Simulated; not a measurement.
# S2AuCr, r2SCAN with spin-orbit coupling: a self-consistent calculation at fixed positions

Program: an electronic-structure code (development build), plane waves with its own PAW datasets. The cell is a known structure type with other elements put in, at an estimated volume. It was generated, and needn't be a real material.

## Input

Lengths are in Å, energies in eV and positions fractional. Keys for the starting density, mixing and convergence are left out.

```yaml
crystal:
  lattice:
    - [1.775818, 3.075807, 0.0]
    - [-1.775818, 3.075807, 0.0]
    - [0.0, -2.050535, 6.353238]
  atoms:
    - { symbol: S, position: [0.735, 0.735, 0.205] }
    - { symbol: S, position: [0.2579, 0.2579, 0.7737] }
    - { symbol: Au, position: [0.8517, 0.8517, 0.5551] }
    - { symbol: Cr, position: [0.0, 0.0, 0.0] }
kpoints:
  mp_grid: { grid: [6, 6, 3], shift: [0.0, 0.0, 0.5] }
magnetization:
  noncollinear: true
  spin_orbit: true
scf:
  occupations: { method: fermi_dirac, width: 0.0573 }
hamiltonian:
  pseudopotentials: { kind: paw_fr }
  xc: r2scan
basis:
  ecutwfc: 500
```

## Result

- Free energy: -18331.2288 eV per cell, -4582.8072 eV per atom (its zero depends on the PAW datasets)
- Energy extrapolated to zero smearing: -18331.1942 eV per cell
- Valence electrons: 45
- k-points at the start of the run: 34
- Spin: spinor wavefunctions, with every site's spin moment under 0.01 μB

Electrons near each atom are the smooth valence density's integral over a sphere (radii in Å: S 1.32, Au 1.40, Cr 1.40). The spheres may overlap, only waves up to 11 Å⁻¹ are summed, and the values aren't ionic charges.

| Atom | Electrons |
|---|---|
| S 1 | 5.57 |
| S 2 | 5.56 |
| Au 3 | 18.08 |
| Cr 4 | 13.31 |

Long-wave Fourier components of the smooth valence density, as its integral over the cell times exp(-iG·r), in electrons:

| h k l | d, Å | Re | Im |
|---|---|---|---|
| 0 0 1 | 6.353 | -1.18 | 5.81 |
| 0 0 2 | 3.177 | 14.0 | -8.53 |
| 1 0 0 | 3.037 | 16.0 | 9.46 |
| 1 1 -1 | 3.037 | 16.0 | -9.46 |
| 0 1 0 | 3.037 | 16.0 | 9.46 |
| 1 0 -1 | 2.927 | 0.98 | -10.7 |
| 0 1 -1 | 2.927 | 0.98 | -10.7 |
| 1 1 0 | 2.927 | 0.98 | 10.7 |
| 1 0 1 | 2.584 | 3.59 | -5.26 |
| 0 1 1 | 2.584 | 3.59 | -5.26 |
| 1 1 -2 | 2.584 | 3.59 | 5.26 |
| 1 0 -2 | 2.394 | 6.23 | 9.34 |
| 0 1 -2 | 2.394 | 6.23 | 9.34 |
| 1 1 1 | 2.394 | 6.23 | -9.34 |

A later search on this cell and these settings reached a lower state, so the state above isn't the ground state.
